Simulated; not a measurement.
# Co2MnSn, PBE: a self-consistent calculation at fixed positions

Program: an electronic-structure code (development build), plane waves with its own PAW datasets. The cell is a known structure type with other elements put in, at an estimated volume. It was generated, and needn't be a real material.

## Input

Lengths are in Å, energies in eV and positions fractional. Keys for the starting density, mixing and convergence are left out.

```yaml
crystal:
  lattice:
    - [0.0, 3.052032, 3.052032]
    - [3.052032, 0.0, 3.052032]
    - [3.052032, 3.052032, 0.0]
  atoms:
    - { symbol: Co, position: [0.25, 0.25, 0.25] }
    - { symbol: Co, position: [0.75, 0.75, 0.75] }
    - { symbol: Mn, position: [0.0, 0.0, 0.0] }
    - { symbol: Sn, position: [0.5, 0.5, 0.5] }
kpoints:
  mp_grid: { grid: [5, 5, 5], shift: [0.0, 0.0, 0.0] }
magnetization:
  spin_polarized: false
scf:
  occupations: { method: fermi_dirac }
  lower_state_search: "off"
hamiltonian:
  pseudopotentials: { kind: paw }
  xc: pbe
basis:
  ecutwfc: 420
```

## Result

- Free energy: -20173.9098 eV per cell, -5043.4774 eV per atom (its zero depends on the PAW datasets)
- Energy extrapolated to zero smearing: -20173.6863 eV per cell
- Valence electrons: 63
- k-points at the start of the run: 10
- Spin: not polarised

Electrons near each atom are the smooth valence density's integral over a sphere (radii in Å: Co 1.39, Mn 1.40, Sn 1.40). The spheres may overlap, only waves up to 11 Å⁻¹ are summed, and the values aren't ionic charges.

| Atom | Electrons |
|---|---|
| Co 1 | 16.66 |
| Co 2 | 16.66 |
| Mn 3 | 14.48 |
| Sn 4 | 12.55 |

Long-wave Fourier components of the smooth valence density, as its integral over the cell times exp(-iG·r), in electrons:

| h k l | d, Å | Re | Im |
|---|---|---|---|
| 0 0 1 | 3.524 | 2.14 | 0.00 |
| 0 1 0 | 3.524 | 2.14 | 0.00 |
| 1 0 0 | 3.524 | 2.14 | 0.00 |
| 1 1 1 | 3.524 | 2.14 | 0.00 |
| 0 1 1 | 3.052 | -6.70 | 0.00 |
| 1 0 1 | 3.052 | -6.70 | 0.00 |
| 1 1 0 | 3.052 | -6.70 | 0.00 |
| 1 2 1 | 2.158 | 34.1 | 0.00 |
| 2 1 1 | 2.158 | 34.1 | 0.00 |
| 0 1 -1 | 2.158 | 34.1 | 0.00 |
| 1 0 -1 | 2.158 | 34.1 | 0.00 |
| 1 1 2 | 2.158 | 34.1 | 0.00 |
| 1 -1 0 | 2.158 | 34.1 | 0.00 |
| 0 1 2 | 1.840 | 2.17 | 0.00 |

This state isn't known to be the ground state.
